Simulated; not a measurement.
# SbNaF6, r2SCAN: a self-consistent calculation at fixed positions

Program: an electronic-structure code (development build), plane waves with its own PAW datasets. The cell is strained, with displaced atoms. It was generated, and needn't be a real material.

## Input

Lengths are in Å, energies in eV and positions fractional. Keys for the starting density, mixing and convergence are left out.

```yaml
crystal:
  lattice:
    - [0.188182, 4.225156, 4.091461]
    - [4.122296, 0.022979, 4.256664]
    - [3.942395, 4.210458, 0.20288]
  atoms:
    - { symbol: Sb, position: [0.013258, 0.970832, 0.012296] }
    - { symbol: Na, position: [0.498208, 0.459718, 0.556404] }
    - { symbol: F, position: [0.769225, 0.229646, 0.232907] }
    - { symbol: F, position: [0.228918, 0.78834, 0.216703] }
    - { symbol: F, position: [0.21795, 0.779426, 0.766478] }
    - { symbol: F, position: [0.749335, 0.240856, 0.803558] }
    - { symbol: F, position: [0.231456, 0.241458, 0.760332] }
    - { symbol: F, position: [0.754988, 0.739864, 0.236884] }
kpoints:
  mp_grid: { grid: [4, 4, 4], shift: [0.5, 0.5, 0.5] }
magnetization:
  spin_polarized: false
scf:
  occupations: { method: fermi_dirac }
  lower_state_search: "off"
hamiltonian:
  pseudopotentials: { kind: paw }
  xc: r2scan
basis:
  ecutwfc: 500
```

## Result

- Free energy: -12849.3023 eV per cell, -1606.1628 eV per atom (its zero depends on the PAW datasets)
- Energy extrapolated to zero smearing: -12849.3023 eV per cell
- Valence electrons: 66
- k-points at the start of the run: 32
- Spin: not polarised

Electrons near each atom are the smooth valence density's integral over a sphere (radii in Å: Sb 1.40, Na 1.40, F 0.96). The spheres may overlap, only waves up to 11 Å⁻¹ are summed, and the values aren't ionic charges.

| Atom | Electrons |
|---|---|
| Sb 1 | 14.53 |
| Na 2 | 8.68 |
| F 3 | 6.78 |
| F 4 | 6.83 |
| F 5 | 6.89 |
| F 6 | 6.75 |
| F 7 | 6.76 |
| F 8 | 6.73 |

Long-wave Fourier components of the smooth valence density, as its integral over the cell times exp(-iG·r), in electrons:

| h k l | d, Å | Re | Im |
|---|---|---|---|
| 1 1 1 | 4.860 | 7.29 | 0.74 |
| 0 1 0 | 4.825 | 7.51 | -0.28 |
| 1 0 0 | 4.556 | 7.19 | -0.70 |
| 0 0 1 | 4.535 | 9.58 | 1.60 |
| 1 0 1 | 4.206 | 30.6 | -3.05 |
| 1 1 0 | 4.059 | 29.8 | 1.55 |
| 0 1 1 | 3.926 | 29.9 | -0.42 |
| 1 2 1 | 2.961 | 4.22 | -0.79 |
| 2 1 1 | 2.934 | 4.59 | -1.92 |
| 0 1 -1 | 2.908 | 3.69 | 5.39 |
| 1 1 2 | 2.872 | 4.87 | -0.75 |
| 1 -1 0 | 2.868 | 4.58 | -6.34 |
| 1 0 -1 | 2.701 | 3.77 | 2.85 |
| 2 1 2 | 2.542 | -2.68 | 2.01 |

This state isn't known to be the ground state.
